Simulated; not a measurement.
# ErCs3F6, r2SCAN: a self-consistent calculation at fixed positions

Program: an electronic-structure code (development build), plane waves with its own PAW datasets. The cell is a known structure type with other elements put in, then strained and with its atoms displaced. It was generated, and needn't be a real material.

## Input

Lengths are in Å, energies in eV and positions fractional. Keys for the starting density, mixing and convergence are left out.

```yaml
crystal:
  lattice:
    - [0.129797, 7.041826, -0.085661]
    - [6.787178, 0.129797, -0.087495]
    - [3.520585, 3.646608, -5.029747]
  atoms:
    - { symbol: Er, position: [0.000957, 0.987396, 0.016016] }
    - { symbol: Cs, position: [0.493187, 0.496221, 0.002207] }
    - { symbol: F, position: [0.992328, 0.275139, 0.021866] }
    - { symbol: F, position: [0.294931, 0.978011, 0.005] }
    - { symbol: F, position: [0.008819, 0.7215, 0.994012] }
    - { symbol: F, position: [0.72173, 0.964777, 0.006871] }
    - { symbol: F, position: [0.217512, 0.200389, 0.575497] }
    - { symbol: F, position: [0.792021, 0.808195, 0.425063] }
    - { symbol: Cs, position: [0.750592, 0.269289, 0.494899] }
    - { symbol: Cs, position: [0.242801, 0.747487, 0.509278] }
kpoints:
  mp_grid: { grid: [3, 3, 4], shift: [0.0, 0.0, 0.5] }
magnetization:
  spin_polarized: false
scf:
  occupations: { method: fermi_dirac, width: 0.0376 }
  lower_state_search: standard
hamiltonian:
  pseudopotentials: { kind: paw }
  xc: r2scan
basis:
  ecutwfc: 500
```

## Result

- Free energy: -34027.4320 eV per cell, -3402.7432 eV per atom (its zero depends on the PAW datasets)
- Energy extrapolated to zero smearing: -34027.3938 eV per cell
- Valence electrons: 91
- k-points at the start of the run: 18
- Spin: not polarised

Electrons near each atom are the smooth valence density's integral over a sphere (radii in Å: Er 1.40, Cs 1.40, F 0.96). The spheres may overlap, only waves up to 11 Å⁻¹ are summed, and the values aren't ionic charges.

| Atom | Electrons |
|---|---|
| Er 1 | 20.92 |
| Cs 2 | 6.68 |
| F 3 | 6.79 |
| F 4 | 6.77 |
| F 5 | 6.84 |
| F 6 | 6.77 |
| F 7 | 6.73 |
| F 8 | 6.77 |
| Cs 9 | 6.69 |
| Cs 10 | 6.69 |

Long-wave Fourier components of the smooth valence density, as its integral over the cell times exp(-iG·r), in electrons:

| h k l | d, Å | Re | Im |
|---|---|---|---|
| 1 0 1 | 5.797 | 26.5 | -2.72 |
| 1 0 0 | 5.669 | 26.4 | -0.38 |
| 0 1 1 | 5.658 | 24.7 | 1.54 |
| 0 1 0 | 5.528 | 27.2 | 3.62 |
| 1 1 1 | 4.976 | 19.4 | -0.66 |
| 0 0 1 | 4.941 | 26.9 | -2.87 |
| 1 -1 0 | 4.795 | 20.1 | -1.65 |
| 1 1 2 | 3.569 | 10.1 | -1.52 |
| 2 0 1 | 3.518 | 41.1 | -1.19 |
| 1 1 0 | 3.446 | 12.5 | 1.29 |
| 1 -1 -1 | 3.443 | 10.1 | 1.38 |
| 1 -1 1 | 3.439 | 13.1 | -1.66 |
| 0 2 1 | 3.391 | 38.8 | 3.55 |
| 2 1 2 | 3.049 | 0.54 | -2.13 |

This state isn't known to be the ground state.
